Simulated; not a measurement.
# HgSe, r2SCAN: a self-consistent calculation at fixed positions

Program: an electronic-structure code (development build), plane waves with its own PAW datasets. The cell is a known structure type with other elements put in, at an estimated volume. It was generated, and needn't be a real material.

## Input

Lengths are in Å, energies in eV and positions fractional. Keys for the starting density, mixing and convergence are left out.

```yaml
crystal:
  lattice:
    - [0.0, 3.128314, 3.128314]
    - [3.128314, 0.0, 3.128314]
    - [3.128314, 3.128314, 0.0]
  atoms:
    - { symbol: Hg, position: [0.0, 0.0, 0.0] }
    - { symbol: Se, position: [0.25, 0.25, 0.25] }
kpoints:
  mp_grid: { grid: [5, 5, 5], shift: [0.0, 0.0, 0.0] }
magnetization:
  spin_polarized: false
scf:
  occupations: { method: fermi_dirac }
  lower_state_search: "off"
hamiltonian:
  pseudopotentials: { kind: paw }
  xc: r2scan
basis:
  ecutwfc: 500
```

## Result

- Free energy: -19306.4342 eV per cell, -9653.2171 eV per atom (its zero depends on the PAW datasets)
- Energy extrapolated to zero smearing: -19306.4317 eV per cell
- Valence electrons: 36
- k-points at the start of the run: 10
- Spin: not polarised

Electrons near each atom are the smooth valence density's integral over a sphere (radii in Å: Hg 1.40, Se 1.40). The spheres may overlap, only waves up to 11 Å⁻¹ are summed, and the values aren't ionic charges.

| Atom | Electrons |
|---|---|
| Hg 1 | 18.49 |
| Se 2 | 14.96 |

Long-wave Fourier components of the smooth valence density, as its integral over the cell times exp(-iG·r), in electrons:

| h k l | d, Å | Re | Im |
|---|---|---|---|
| 0 0 1 | 3.612 | 14.2 | -12.1 |
| 0 1 0 | 3.612 | 14.2 | -12.1 |
| 1 0 0 | 3.612 | 14.2 | -12.1 |
| 1 1 1 | 3.612 | 14.2 | 12.1 |
| 0 1 1 | 3.128 | 1.76 | 0.00 |
| 1 0 1 | 3.128 | 1.76 | 0.00 |
| 1 1 0 | 3.128 | 1.76 | 0.00 |
| 0 1 -1 | 2.212 | 17.6 | 0.00 |
| 1 0 -1 | 2.212 | 17.6 | 0.00 |
| 1 1 2 | 2.212 | 17.6 | 0.00 |
| 1 2 1 | 2.212 | 17.6 | 0.00 |
| 1 -1 0 | 2.212 | 17.6 | 0.00 |
| 2 1 1 | 2.212 | 17.6 | 0.00 |
| 0 1 2 | 1.886 | 7.06 | 7.29 |

This state isn't known to be the ground state.
